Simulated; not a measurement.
# SbNaF6Sr6Te6, r2SCAN: a self-consistent calculation at fixed positions

Program: an electronic-structure code (development build), plane waves with its own PAW datasets. The cell is a stack of two films. It was generated, and needn't be a real material.

## Input

Lengths are in Å, energies in eV and positions fractional. Keys for the starting density, mixing and convergence are left out.

```yaml
crystal:
  lattice:
    - [5.020754, -0.037107, -0.212567]
    - [2.478241, 4.42821, -0.081297]
    - [-0.989292, 0.134278, 24.008854]
  atoms:
    - { symbol: Sb, position: [0.86198, 0.842745, 0.152718] }
    - { symbol: Na, position: [0.197972, 0.163854, 0.029712] }
    - { symbol: F, position: [0.981069, 0.00498, 0.09795] }
    - { symbol: F, position: [0.710456, 0.099417, 0.209629] }
    - { symbol: F, position: [0.711148, 0.65385, 0.209187] }
    - { symbol: F, position: [0.069009, 0.548733, 0.107957] }
    - { symbol: F, position: [0.185121, 0.673327, 0.206207] }
    - { symbol: F, position: [0.561237, 0.954911, 0.100569] }
    - { symbol: Sr, position: [0.689892, 0.054343, 0.346109] }
    - { symbol: Sr, position: [0.025339, 0.445001, 0.477525] }
    - { symbol: Sr, position: [0.365787, 0.752082, 0.590192] }
    - { symbol: Sr, position: [0.716727, 0.115469, 0.714866] }
    - { symbol: Sr, position: [0.032811, 0.416026, 0.831339] }
    - { symbol: Sr, position: [0.326225, 0.739167, 0.944688] }
    - { symbol: Te, position: [0.02107, 0.391702, 0.300113] }
    - { symbol: Te, position: [0.31365, 0.764142, 0.410964] }
    - { symbol: Te, position: [0.677402, 0.11909, 0.533134] }
    - { symbol: Te, position: [0.044244, 0.394771, 0.649859] }
    - { symbol: Te, position: [0.322918, 0.752107, 0.77338] }
    - { symbol: Te, position: [0.647686, 0.14609, 0.893492] }
kpoints:
  mp_grid: { grid: [4, 4, 1], shift: [0.5, 0.5, 0.5] }
magnetization:
  spin_polarized: false
scf:
  occupations: { method: fermi_dirac, width: 0.0168 }
  lower_state_search: "off"
hamiltonian:
  pseudopotentials: { kind: paw }
  xc: r2scan
basis:
  ecutwfc: 500
```

## Result

- Free energy: -76160.9300 eV per cell, -3808.0465 eV per atom (its zero depends on the PAW datasets)
- Energy extrapolated to zero smearing: -76160.9225 eV per cell
- Valence electrons: 222
- k-points at the start of the run: 8
- Spin: not polarised

Electrons near each atom are the smooth valence density's integral over a sphere (radii in Å: Sb 1.40, Na 1.40, F 0.96, Sr 1.40, Te 1.40). The spheres may overlap, only waves up to 11 Å⁻¹ are summed, and the values aren't ionic charges.

| Atom | Electrons |
|---|---|
| Sb 1 | 15.20 |
| Na 2 | 8.27 |
| F 3 | 6.83 |
| F 4 | 6.82 |
| F 5 | 6.71 |
| F 6 | 6.90 |
| F 7 | 6.80 |
| F 8 | 6.89 |
| Sr 9 | 8.07 |
| Sr 10 | 8.05 |
| Sr 11 | 8.05 |
| Sr 12 | 8.07 |
| Sr 13 | 8.08 |
| Sr 14 | 8.07 |
| Te 15 | 14.08 |
| Te 16 | 14.23 |
| Te 17 | 14.32 |
| Te 18 | 14.29 |
| Te 19 | 14.33 |
| Te 20 | 14.32 |

Long-wave Fourier components of the smooth valence density, as its integral over the cell times exp(-iG·r), in electrons:

| h k l | d, Å | Re | Im |
|---|---|---|---|
| 0 0 1 | 23.945 | -0.73 | -11.2 |
| 0 0 2 | 11.972 | -13.1 | -12.5 |
| 0 0 3 | 7.981 | -21.7 | -1.98 |
| 0 0 4 | 5.986 | -18.9 | 2.97 |
| 0 0 5 | 4.789 | -9.13 | 11.1 |
| 0 1 0 | 4.446 | 12.2 | 5.37 |
| 1 0 0 | 4.389 | 17.8 | 1.00 |
| 0 1 1 | 4.380 | 30.6 | 0.62 |
| 1 0 -1 | 4.378 | -11.3 | 19.2 |
| 0 1 -1 | 4.363 | -0.40 | 10.6 |
| 1 1 0 | 4.337 | -2.40 | 19.4 |
| 1 1 -1 | 4.319 | -15.5 | -6.92 |
| 1 0 1 | 4.259 | 16.4 | -16.3 |
| 1 0 -2 | 4.229 | -25.9 | 11.6 |

This state isn't known to be the ground state.
